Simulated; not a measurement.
# NEr3In, PBE: a self-consistent calculation at fixed positions

Program: an electronic-structure code (development build), plane waves with its own PAW datasets. The cell matches entry 1533901 of the Crystallography Open Database, at 1.025 times its volume per atom.

## Input

Lengths are in Å, energies in eV and positions fractional. Keys for the starting density, mixing and convergence are left out.

```yaml
crystal:
  lattice:
    - [4.77578, 0.0, 0.0]
    - [0.0, 4.77578, 0.0]
    - [0.0, 0.0, 4.77578]
  atoms:
    - { symbol: "N", position: [0.5, 0.5, 0.5] }
    - { symbol: Er, position: [0.5, 0.5, 0.0] }
    - { symbol: Er, position: [0.0, 0.5, 0.5] }
    - { symbol: Er, position: [0.5, 0.0, 0.5] }
    - { symbol: In, position: [0.0, 0.0, 0.0] }
kpoints:
  mp_grid: { grid: [4, 4, 4], shift: [0.5, 0.5, 0.5] }
magnetization:
  spin_polarized: false
scf:
  occupations: { method: fermi_dirac }
  lower_state_search: "off"
hamiltonian:
  pseudopotentials: { kind: paw }
  xc: pbe
basis:
  ecutwfc: 420
```

## Result

- Free energy: -42244.3691 eV per cell, -8448.8738 eV per atom (its zero depends on the PAW datasets)
- Energy extrapolated to zero smearing: -42243.5598 eV per cell
- Valence electrons: 84
- k-points at the start of the run: 4
- Spin: not polarised

Electrons near each atom are the smooth valence density's integral over a sphere (radii in Å: N 1.02, Er 1.40, In 1.40). The spheres may overlap, only waves up to 11 Å⁻¹ are summed, and the values aren't ionic charges.

| Atom | Electrons |
|---|---|
| N 1 | 4.86 |
| Er 2 | 20.08 |
| Er 3 | 20.08 |
| Er 4 | 20.08 |
| In 5 | 11.56 |

Long-wave Fourier components of the smooth valence density, as its integral over the cell times exp(-iG·r), in electrons:

| h k l | d, Å | Re | Im |
|---|---|---|---|
| 0 0 1 | 4.776 | -12.3 | 0.00 |
| 0 1 0 | 4.776 | -12.3 | 0.00 |
| 1 0 0 | 4.776 | -12.3 | 0.00 |
| 0 1 1 | 3.377 | -3.41 | 0.00 |
| 0 1 -1 | 3.377 | -3.41 | 0.00 |
| 1 0 1 | 3.377 | -3.41 | 0.00 |
| 1 0 -1 | 3.377 | -3.41 | 0.00 |
| 1 1 0 | 3.377 | -3.41 | 0.00 |
| 1 -1 0 | 3.377 | -3.41 | 0.00 |
| 1 1 1 | 2.757 | 44.9 | 0.00 |
| 1 1 -1 | 2.757 | 44.9 | 0.00 |
| 1 -1 1 | 2.757 | 44.9 | 0.00 |
| 1 -1 -1 | 2.757 | 44.9 | 0.00 |
| 0 0 2 | 2.388 | 45.5 | 0.00 |

This state isn't known to be the ground state.
